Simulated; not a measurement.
# Ir6Li2Eu2, RPBE +U: a self-consistent calculation at fixed positions

Program: an electronic-structure code (development build), plane waves with its own PAW datasets. The cell is a known structure type with other elements put in, at an estimated volume. It was generated, and needn't be a real material.

## Input

Lengths are in Å, energies in eV and positions fractional. Keys for the starting density, mixing and convergence are left out.

```yaml
crystal:
  lattice:
    - [4.15033044, 4.15033044, 0.0]
    - [4.15033044, -4.15033044, 0.0]
    - [0.0, 0.0, 4.15033044]
  atoms:
    - { symbol: Ir, position: [0.25, 0.25, 0.0] }
    - { symbol: Ir, position: [0.75, 0.75, 0.0] }
    - { symbol: Ir, position: [0.25, 0.75, 0.0] }
    - { symbol: Ir, position: [0.75, 0.25, 0.0] }
    - { symbol: Ir, position: [0.0, 0.0, 0.5] }
    - { symbol: Ir, position: [0.5, 0.5, 0.5] }
    - { symbol: Li, position: [0.0, 0.0, 0.0] }
    - { symbol: Li, position: [0.5, 0.5, 0.0] }
    - { symbol: Eu, position: [0.0, 0.5, 0.5] }
    - { symbol: Eu, position: [0.5, 0.0, 0.5] }
  symmetry: { detect: false, time_reversal: true }
kpoints:
  mp_grid: { grid: [3, 3, 4], shift: [0.5, 0.5, 0.5] }
magnetization:
  spin_polarized: true
scf:
  occupations: { method: fermi_dirac, width: 0.0518 }
  lower_state_search: "off"
hamiltonian:
  pseudopotentials: { kind: paw }
  xc: rpbe
  hubbard:
    projectors: all-electron-ortho-atomic
    sites: [{ species: Eu, l: f, u: 4.92, j: 0.85 }]
basis:
  ecutwfc: 420
```

## Result

- Free energy: -89650.9590 eV per cell, -8965.0959 eV per atom (its zero depends on the PAW datasets)
- Energy extrapolated to zero smearing: -89650.9171 eV per cell
- Valence electrons: 142
- k-points at the start of the run: 18
- Spin: collinear
- Total spin moment of the cell: about 12.0 μB

Electrons near each atom are the smooth valence density's integral over a sphere (radii in Å: Ir 1.40, Li 1.40, Eu 1.40). The spheres may overlap, only waves up to 11 Å⁻¹ are summed, and the values aren't ionic charges. The spin moments are the program's own, from other spheres that don't overlap.

| Atom | Electrons | Spin moment, μB |
|---|---|---|
| Ir 1 | 16.08 | -0.06 |
| Ir 2 | 16.08 | -0.06 |
| Ir 3 | 16.08 | -0.06 |
| Ir 4 | 16.08 | -0.06 |
| Ir 5 | 16.09 | -0.06 |
| Ir 6 | 16.09 | -0.06 |
| Li 7 | 7.21 | 0.00 |
| Li 8 | 7.21 | 0.00 |
| Eu 9 | 14.99 | 6.11 |
| Eu 10 | 14.99 | 6.11 |

Long-wave Fourier components of the smooth valence density, as its integral over the cell times exp(-iG·r), in electrons:

| h k l | d, Å | Re | Im |
|---|---|---|---|
| 0 0 1 | 4.150 | 5.60 | 0.00 |
| 1 1 0 | 4.150 | 5.63 | 0.00 |
| 1 -1 0 | 4.150 | 5.63 | 0.00 |
| 0 2 0 | 2.935 | 3.18 | 0.00 |
| 1 1 1 | 2.935 | 3.17 | 0.00 |
| 1 1 -1 | 2.935 | 3.17 | 0.00 |
| 1 -1 1 | 2.935 | 3.17 | 0.00 |
| 1 -1 -1 | 2.935 | 3.17 | 0.00 |
| 2 0 0 | 2.935 | 3.18 | 0.00 |
| 0 2 1 | 2.396 | -57.2 | 0.00 |
| 0 2 -1 | 2.396 | -57.2 | 0.00 |
| 2 0 1 | 2.396 | -57.2 | 0.00 |
| 2 0 -1 | 2.396 | -57.2 | 0.00 |
| 0 0 2 | 2.075 | 51.7 | 0.00 |

This state isn't known to be the ground state.
